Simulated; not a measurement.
# Rh2F6, PBE with spin-orbit coupling: a self-consistent calculation at fixed positions

Program: an electronic-structure code (development build), plane waves with its own PAW datasets. The cell is a known structure type with other elements put in, then strained and with its atoms displaced. It was generated, and needn't be a real material.

## Input

Lengths are in Å, energies in eV and positions fractional. Keys for the starting density, mixing and convergence are left out.

```yaml
crystal:
  lattice:
    - [0.038176, -2.938101, 4.164221]
    - [2.33411, -1.621789, -4.0904]
    - [3.086662, 1.516058, 4.068692]
  atoms:
    - { symbol: Rh, position: [0.022151, 0.98221, 0.000168], spin: 1, spin_axis: [0.5794, 0.28458, 0.76374] }
    - { symbol: Rh, position: [0.536472, 0.519313, 0.475228], spin: 1, spin_axis: [0.5794, 0.28458, 0.76374] }
    - { symbol: F, position: [0.392631, 0.888521, 0.739692] }
    - { symbol: F, position: [0.085228, 0.210879, 0.722899] }
    - { symbol: F, position: [0.710611, 0.609275, 0.784156] }
    - { symbol: F, position: [0.584595, 0.133907, 0.279748] }
    - { symbol: F, position: [0.890558, 0.766499, 0.290698] }
    - { symbol: F, position: [0.246625, 0.40891, 0.264643] }
kpoints:
  mp_grid: { grid: [4, 4, 4], shift: [0.5, 0.5, 0.5] }
magnetization:
  noncollinear: true
  spin_orbit: true
scf:
  occupations: { method: fermi_dirac }
hamiltonian:
  pseudopotentials: { kind: paw_fr }
  xc: pbe
basis:
  ecutwfc: 420
```

## Result

- Free energy: -17653.2060 eV per cell, -2206.6508 eV per atom (its zero depends on the PAW datasets)
- Energy extrapolated to zero smearing: -17653.1893 eV per cell
- Valence electrons: 76
- k-points at the start of the run: 64
- Spin: spinor wavefunctions, with every site's spin moment under 0.01 μB

Electrons near each atom are the smooth valence density's integral over a sphere (radii in Å: Rh 1.40, F 0.96). The spheres may overlap, only waves up to 11 Å⁻¹ are summed, and the values aren't ionic charges.

| Atom | Electrons |
|---|---|
| Rh 1 | 16.33 |
| Rh 2 | 17.17 |
| F 3 | 6.77 |
| F 4 | 6.64 |
| F 5 | 6.68 |
| F 6 | 6.75 |
| F 7 | 6.86 |
| F 8 | 6.68 |

Long-wave Fourier components of the smooth valence density, as the integral over the cell of the density times exp(-iG·r), in electrons:

| h k l | d, Å | Re | Im |
|---|---|---|---|
| 0 0 1 | 4.515 | -3.26 | -1.89 |
| 1 0 0 | 4.240 | -1.21 | 0.96 |
| 0 1 0 | 4.182 | 1.04 | 3.02 |
| 1 -1 1 | 4.109 | -1.65 | -3.04 |
| 1 0 1 | 3.740 | 24.7 | -2.08 |
| 1 -1 0 | 3.673 | 28.2 | -4.33 |
| 0 1 -1 | 3.640 | 25.0 | -2.71 |
| 0 1 1 | 2.702 | 14.3 | 4.10 |
| 1 0 -1 | 2.693 | 15.9 | -3.59 |
| 1 -1 2 | 2.650 | 19.0 | 0.70 |
| 1 1 0 | 2.569 | 6.94 | -4.42 |
| 2 -1 1 | 2.547 | 1.63 | -7.26 |
| 1 -2 1 | 2.490 | 1.13 | -2.24 |
| 1 0 2 | 2.322 | -3.10 | -2.07 |

This state isn't known to be the ground state.
